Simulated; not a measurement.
# Cr2F12Mg2, PBE +U: a self-consistent calculation at fixed positions

Program: an electronic-structure code (development build), plane waves with its own PAW datasets. The cell is strained, with displaced atoms. It was generated, and needn't be a real material.

## Input

Lengths are in Å, energies in eV and positions fractional. Keys for the starting density, mixing and convergence are left out.

```yaml
crystal:
  lattice:
    - [7.781694, 4.490646, 0.000194]
    - [-2.592033, 4.487415, -0.001658]
    - [-0.000136, -2.993332, 4.465742]
  atoms:
    - { symbol: Cr, position: [0.982282, 0.03234, 0.983067], spin: 3.0 }
    - { symbol: Cr, position: [0.489843, 0.540106, 0.022715], spin: 3.0 }
    - { symbol: F, position: [0.115097, 0.789622, 0.733507] }
    - { symbol: F, position: [0.62398, 0.269922, 0.75252] }
    - { symbol: F, position: [0.410522, 0.698776, 0.754804] }
    - { symbol: F, position: [0.921153, 0.167793, 0.72633] }
    - { symbol: F, position: [0.363762, 0.186202, 0.77398] }
    - { symbol: F, position: [0.850479, 0.683985, 0.742189] }
    - { symbol: F, position: [0.349588, 0.721919, 0.208986] }
    - { symbol: F, position: [0.889086, 0.188948, 0.268157] }
    - { symbol: F, position: [0.076175, 0.77703, 0.20662] }
    - { symbol: F, position: [0.567015, 0.29175, 0.228063] }
    - { symbol: F, position: [0.184592, 0.286316, 0.239383] }
    - { symbol: F, position: [0.67456, 0.85393, 0.234467] }
    - { symbol: Mg, position: [0.252032, 0.765952, 0.554208] }
    - { symbol: Mg, position: [0.762649, 0.252469, 0.494844] }
kpoints:
  mp_grid: { grid: [2, 4, 4], shift: [0.0, 0.0, 0.0] }
magnetization:
  spin_polarized: true
scf:
  occupations: { method: fermi_dirac }
hamiltonian:
  pseudopotentials: { kind: paw }
  xc: pbe
  hubbard:
    sites: [{ species: Cr, l: d, u_eff: 3.49 }]
    projectors: all-electron-ortho-atomic
basis:
  ecutwfc: 420
```

## Result

- Free energy: -20306.8229 eV per cell, -1269.1764 eV per atom (its zero depends on the PAW datasets)
- Energy extrapolated to zero smearing: -20306.7889 eV per cell
- Valence electrons: 132
- k-points at the start of the run: 20
- Spin: collinear
- Total spin moment of the cell: about 4.0 μB

Electrons near each atom are the smooth valence density's integral over a sphere (radii in Å: Cr 1.40, F 0.96, Mg 1.40). The spheres may overlap, only waves up to 11 Å⁻¹ are summed, and the values aren't ionic charges. The spin moments are the program's own, from other spheres that don't overlap.

| Atom | Electrons | Spin moment, μB |
|---|---|---|
| Cr 1 | 14.37 | 1.72 |
| Cr 2 | 13.97 | 1.77 |
| F 3 | 6.77 | -0.01 |
| F 4 | 6.67 | -0.05 |
| F 5 | 6.79 | 0.00 |
| F 6 | 6.78 | 0.00 |
| F 7 | 6.73 | -0.04 |
| F 8 | 6.74 | -0.03 |
| F 9 | 6.68 | -0.06 |
| F 10 | 6.79 | 0.02 |
| F 11 | 6.65 | -0.07 |
| F 12 | 6.68 | -0.02 |
| F 13 | 6.66 | -0.06 |
| F 14 | 6.72 | -0.04 |
| Mg 15 | 10.79 | 0.00 |
| Mg 16 | 10.55 | 0.00 |

Long-wave Fourier components of the smooth valence density, as its integral over the cell times exp(-iG·r), in electrons:

| h k l | d, Å | Re | Im |
|---|---|---|---|
| 1 0 0 | 8.518 | 1.24 | -0.89 |
| 1 0 -1 | 4.602 | -5.01 | -5.01 |
| 0 1 -1 | 4.483 | 2.93 | 1.75 |
| 0 1 0 | 4.481 | 5.73 | 0.17 |
| 0 0 1 | 4.465 | 9.86 | 2.46 |
| 2 0 0 | 4.259 | 8.60 | 8.15 |
| 1 1 -1 | 4.256 | 4.52 | -3.48 |
| 1 -1 0 | 4.256 | 0.88 | 4.72 |
| 2 0 -1 | 3.731 | 51.3 | -1.60 |
| 1 -1 1 | 3.730 | 49.8 | 0.79 |
| 1 1 0 | 3.728 | 49.5 | 3.02 |
| 1 0 1 | 3.521 | -2.38 | -0.98 |
| 2 -1 0 | 3.368 | -0.64 | 2.67 |
| 2 1 -1 | 3.367 | -3.39 | -2.37 |

This state isn't known to be the ground state.
